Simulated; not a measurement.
# TlMnO3, PBE0: a self-consistent calculation at fixed positions

Program: an electronic-structure code (development build), plane waves with its own PAW datasets. The cell is a known structure type with other elements put in, at an estimated volume. It was generated, and needn't be a real material.

## Input

Lengths are in Å, energies in eV and positions fractional. Keys for the starting density, mixing and convergence are left out.

```yaml
crystal:
  lattice:
    - [3.90540451, 0.0, 0.0]
    - [0.0, 3.90540451, 0.0]
    - [0.0, 0.0, 3.90540451]
  atoms:
    - { symbol: Tl, position: [0.0, 0.0, 0.0], spin: 0.0 }
    - { symbol: Mn, position: [0.5, 0.5, 0.5], spin: 4.5 }
    - { symbol: O, position: [0.5, 0.5, 0.0], spin: 0.0 }
    - { symbol: O, position: [0.5, 0.0, 0.5], spin: 0.0 }
    - { symbol: O, position: [0.0, 0.5, 0.5], spin: 0.0 }
kpoints:
  mp_grid: { grid: [3, 3, 3], shift: [0, 0, 0] }
magnetization:
  spin_polarized: true
scf:
  occupations: { method: cold, width: 0.0207 }
  lower_state_search: full
hamiltonian:
  pseudopotentials: { kind: paw }
  xc: pbe0
basis:
  ecutwfc: 420
```

## Result

The hybrid ran on the mesh above. Its free energy and density were then corrected to a 5×5×5 mesh, by adding the change that a PBE run showed between the two meshes.

- Free energy: -17041.7858 eV per cell, -3408.3572 eV per atom (its zero depends on the PAW datasets)
- Valence electrons: 46
- Spin: collinear
- Total spin moment of the cell: about 3.0 μB

Electrons near each atom are the smooth valence density's integral over a sphere (radii in Å: Tl 1.40, Mn 1.40, O 0.95). The spheres may overlap, only waves up to 11 Å⁻¹ are summed, and the values aren't ionic charges. The spin moments are the program's own, from other spheres that don't overlap.

| Atom | Electrons | Spin moment, μB |
|---|---|---|
| Tl 1 | 10.88 | -0.07 |
| Mn 2 | 15.25 | 3.19 |
| O 3 | 5.65 | -0.04 |
| O 4 | 5.64 | -0.06 |
| O 5 | 5.64 | -0.06 |

Long-wave Fourier components of the smooth valence density, as its integral over the cell times exp(-iG·r), in electrons:

| h k l | d, Å | Re | Im |
|---|---|---|---|
| 0 0 1 | 3.905 | -8.13 | 0.00 |
| 0 1 0 | 3.905 | -8.12 | 0.00 |
| 1 0 0 | 3.905 | -8.12 | 0.00 |
| 0 1 1 | 2.761 | 11.7 | 0.00 |
| 0 1 -1 | 2.761 | 11.7 | 0.00 |
| 1 0 1 | 2.761 | 11.7 | 0.00 |
| 1 0 -1 | 2.761 | 11.7 | 0.00 |
| 1 1 0 | 2.761 | 11.7 | 0.00 |
| 1 -1 0 | 2.761 | 11.7 | 0.00 |
| 1 1 1 | 2.255 | 6.95 | 0.00 |
| 1 1 -1 | 2.255 | 6.95 | 0.00 |
| 1 -1 1 | 2.255 | 6.95 | 0.00 |
| 1 -1 -1 | 2.255 | 6.95 | 0.00 |
| 0 0 2 | 1.953 | 19.7 | 0.00 |

This state isn't known to be the ground state.
